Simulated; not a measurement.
# Al2O2Cl2, PBE: a self-consistent calculation at fixed positions

Program: an electronic-structure code (development build), plane waves with its own PAW datasets. The cell matches entry 9009194 of the Crystallography Open Database, at 1.048 times its volume per atom.

## Input

Lengths are in Å, energies in eV and positions fractional. Keys for the starting density, mixing and convergence are left out.

```yaml
crystal:
  lattice:
    - [3.676679, 0.0, 0.0]
    - [0.0, 3.666522, 0.0]
    - [0.0, 0.0, 7.79009]
  atoms:
    - { symbol: Al, position: [0.0, 0.5, 0.07] }
    - { symbol: Al, position: [0.5, 0.0, 0.93] }
    - { symbol: O, position: [0.0, 0.0, 0.94] }
    - { symbol: O, position: [0.5, 0.5, 0.06] }
    - { symbol: Cl, position: [0.0, 0.0, 0.3] }
    - { symbol: Cl, position: [0.5, 0.5, 0.7] }
kpoints:
  mp_grid: { grid: [5, 5, 3], shift: [0.5, 0.0, 0.5] }
magnetization:
  spin_polarized: false
scf:
  occupations: { method: fermi_dirac, width: 0.026 }
  lower_state_search: "off"
hamiltonian:
  pseudopotentials: { kind: paw }
  xc: pbe
basis:
  ecutwfc: 420
```

## Result

- Free energy: -4376.0606 eV per cell, -729.3434 eV per atom (its zero depends on the PAW datasets)
- Energy extrapolated to zero smearing: -4376.0606 eV per cell
- Valence electrons: 32
- k-points at the start of the run: 18
- Spin: not polarised

Electrons near each atom are the smooth valence density's integral over a sphere (radii in Å: Al 1.40, O 0.95, Cl 1.28). The spheres may overlap, only waves up to 11 Å⁻¹ are summed, and the values aren't ionic charges.

| Atom | Electrons |
|---|---|
| Al 1 | 2.92 |
| Al 2 | 2.92 |
| O 3 | 5.83 |
| O 4 | 5.83 |
| Cl 5 | 6.20 |
| Cl 6 | 6.20 |

Long-wave Fourier components of the smooth valence density, as its integral over the cell times exp(-iG·r), in electrons:

| h k l | d, Å | Re | Im |
|---|---|---|---|
| 0 0 1 | 7.790 | 10.7 | 0.00 |
| 0 0 2 | 3.895 | 0.90 | 0.00 |
| 1 0 1 | 3.325 | 0.00 | -4.57 |
| 1 0 -1 | 3.325 | 0.00 | 4.57 |
| 0 1 1 | 3.317 | 0.00 | -3.66 |
| 0 1 -1 | 3.317 | 0.00 | 3.66 |
| 1 0 2 | 2.674 | 0.00 | 8.55 |
| 1 0 -2 | 2.674 | 0.00 | -8.55 |
| 0 1 2 | 2.670 | 0.00 | 9.37 |
| 0 1 -2 | 2.670 | 0.00 | -9.37 |
| 0 0 3 | 2.597 | 7.90 | 0.00 |
| 1 1 0 | 2.596 | 13.5 | 0.00 |
| 1 -1 0 | 2.596 | 13.5 | 0.00 |
| 1 1 1 | 2.463 | 5.70 | 0.00 |

This state isn't known to be the ground state.
